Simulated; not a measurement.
# O2Pa2Br6, r2SCAN: a self-consistent calculation at fixed positions

Program: an electronic-structure code (development build), plane waves with its own PAW datasets. The cell matches entry 2106490 of the Crystallography Open Database, at 1.044 times its volume per atom.

## Input

Lengths are in Å, energies in eV and positions fractional. Keys for the starting density, mixing and convergence are left out.

```yaml
crystal:
  lattice:
    - [0.0, 3.927169, 0.0]
    - [8.578191, -1.963585, 0.0]
    - [3.801674, 0.0, -8.672805]
  atoms:
    - { symbol: O, position: [0.731, 0.462, 0.579] }
    - { symbol: O, position: [0.269, 0.538, 0.421] }
    - { symbol: Pa, position: [0.196, 0.392, 0.6849] }
    - { symbol: Pa, position: [0.804, 0.608, 0.3151] }
    - { symbol: Br, position: [0.33, 0.66, 0.7505] }
    - { symbol: Br, position: [0.67, 0.34, 0.2495] }
    - { symbol: Br, position: [0.6169, 0.2338, 0.9341] }
    - { symbol: Br, position: [0.3831, 0.7662, 0.0659] }
    - { symbol: Br, position: [0.0479, 0.0958, 0.6497] }
    - { symbol: Br, position: [0.9521, 0.9042, 0.3503] }
kpoints:
  mp_grid: { grid: [5, 3, 2], shift: [0.5, 0.0, 0.5] }
magnetization:
  spin_polarized: false
scf:
  occupations: { method: fermi_dirac }
  lower_state_search: "off"
hamiltonian:
  pseudopotentials: { kind: paw }
  xc: r2scan
basis:
  ecutwfc: 500
```

## Result

- Free energy: -45227.0072 eV per cell, -4522.7007 eV per atom (its zero depends on the PAW datasets)
- Energy extrapolated to zero smearing: -45227.0072 eV per cell
- Valence electrons: 80
- k-points at the start of the run: 15
- Spin: not polarised

Electrons near each atom are the smooth valence density's integral over a sphere (radii in Å: O 0.95, Pa 1.40, Br 1.40). The spheres may overlap, only waves up to 11 Å⁻¹ are summed, and the values aren't ionic charges.

| Atom | Electrons |
|---|---|
| O 1 | 5.83 |
| O 2 | 5.83 |
| Pa 3 | 9.74 |
| Pa 4 | 9.74 |
| Br 5 | 6.13 |
| Br 6 | 6.13 |
| Br 7 | 6.10 |
| Br 8 | 6.10 |
| Br 9 | 6.10 |
| Br 10 | 6.10 |

Long-wave Fourier components of the smooth valence density, as its integral over the cell times exp(-iG·r), in electrons:

| h k l | d, Å | Re | Im |
|---|---|---|---|
| 0 0 1 | 8.673 | -15.0 | 0.00 |
| 0 1 0 | 7.856 | -23.1 | 0.00 |
| 0 1 1 | 7.514 | 25.2 | 0.00 |
| 0 1 -1 | 4.922 | -0.61 | 0.00 |
| 0 1 2 | 4.672 | -1.38 | 0.00 |
| 0 0 2 | 4.336 | -10.3 | 0.00 |
| 0 2 1 | 4.282 | -18.8 | 0.00 |
| 0 2 0 | 3.928 | 3.29 | 0.00 |
| 1 0 0 | 3.810 | 0.95 | 0.00 |
| 1 -1 0 | 3.810 | 0.95 | 0.00 |
| 0 2 2 | 3.757 | 7.25 | 0.00 |
| 1 0 1 | 3.620 | 2.28 | 0.00 |
| 1 -1 -1 | 3.620 | 2.28 | 0.00 |
| 1 0 -1 | 3.369 | -19.9 | 0.00 |

This state isn't known to be the ground state.
